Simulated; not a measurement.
# V4Ru7, r2SCAN: a self-consistent calculation at fixed positions

Program: an electronic-structure code (development build), plane waves with its own PAW datasets. The system is an isolated atom, molecule or cluster in a periodic box.

## Input

Lengths are in Å, energies in eV and positions fractional. Keys for the starting density, mixing and convergence are left out.

```yaml
crystal:
  lattice:
    - [16.217447, 0.0, 0.0]
    - [0.0, 16.217447, 0.0]
    - [0.0, 0.0, 16.217447]
  atoms:
    - { symbol: V, position: [0.5, 0.5, 0.5] }
    - { symbol: Ru, position: [0.409049695, 0.409049695, 0.596572913] }
    - { symbol: Ru, position: [0.590950305, 0.409049695, 0.596572913] }
    - { symbol: Ru, position: [0.409049695, 0.409049695, 0.403427087] }
    - { symbol: Ru, position: [0.590950305, 0.590950305, 0.596572913] }
    - { symbol: V, position: [0.318099389, 0.5, 0.5] }
    - { symbol: V, position: [0.5, 0.5, 0.306854175] }
    - { symbol: Ru, position: [0.590950305, 0.590950305, 0.403427087] }
    - { symbol: Ru, position: [0.409049695, 0.590950305, 0.596572913] }
    - { symbol: V, position: [0.5, 0.5, 0.693145825] }
    - { symbol: Ru, position: [0.409049695, 0.590950305, 0.403427087] }
kpoints:
  mp_grid: { grid: [1, 1, 1], shift: [0.0, 0.0, 0.0] }
magnetization:
  spin_polarized: false
scf:
  occupations: { method: fermi_dirac, width: 0.0113 }
  lower_state_search: "off"
hamiltonian:
  pseudopotentials: { kind: paw }
  xc: r2scan
basis:
  ecutwfc: 500
```

## Result

- Free energy: -52869.7001 eV per cell, -4806.3364 eV per atom (its zero depends on the PAW datasets)
- Energy extrapolated to zero smearing: -52869.6971 eV per cell
- Valence electrons: 164
- k-points at the start of the run: 1
- Spin: not polarised

Electrons near each atom are the smooth valence density's integral over a sphere (radii in Å: V 1.40, Ru 1.40). The spheres may overlap, only waves up to 11 Å⁻¹ are summed, and the values aren't ionic charges.

| Atom | Electrons |
|---|---|
| V 1 | 12.18 |
| Ru 2 | 14.87 |
| Ru 3 | 14.80 |
| Ru 4 | 14.88 |
| Ru 5 | 14.78 |
| V 6 | 11.92 |
| V 7 | 11.77 |
| Ru 8 | 14.78 |
| Ru 9 | 14.86 |
| V 10 | 11.86 |
| Ru 11 | 14.85 |

Long-wave Fourier components of the smooth valence density, as its integral over the cell times exp(-iG·r), in electrons:

| h k l | d, Å | Re | Im |
|---|---|---|---|
| 0 0 1 | 16.217 | -125 | 8.96 |
| 0 1 0 | 16.217 | -143 | 8.54 |
| 1 0 0 | 16.217 | -136 | -20.1 |
| 0 1 1 | 11.467 | 113 | -14.3 |
| 0 1 -1 | 11.467 | 104 | 0.55 |
| 1 0 1 | 11.467 | 96.5 | 10.8 |
| 1 0 -1 | 11.467 | 106 | 25.6 |
| 1 1 0 | 11.467 | 115 | 11.3 |
| 1 -1 0 | 11.467 | 124 | 25.5 |
| 1 1 1 | 9.363 | -84.3 | -2.50 |
| 1 1 -1 | 9.363 | -84.2 | -19.7 |
| 1 -1 1 | 9.363 | -83.5 | -18.8 |
| 1 -1 -1 | 9.363 | -99.3 | -26.1 |
| 0 0 2 | 8.109 | 42.2 | -13.9 |

This state isn't known to be the ground state.
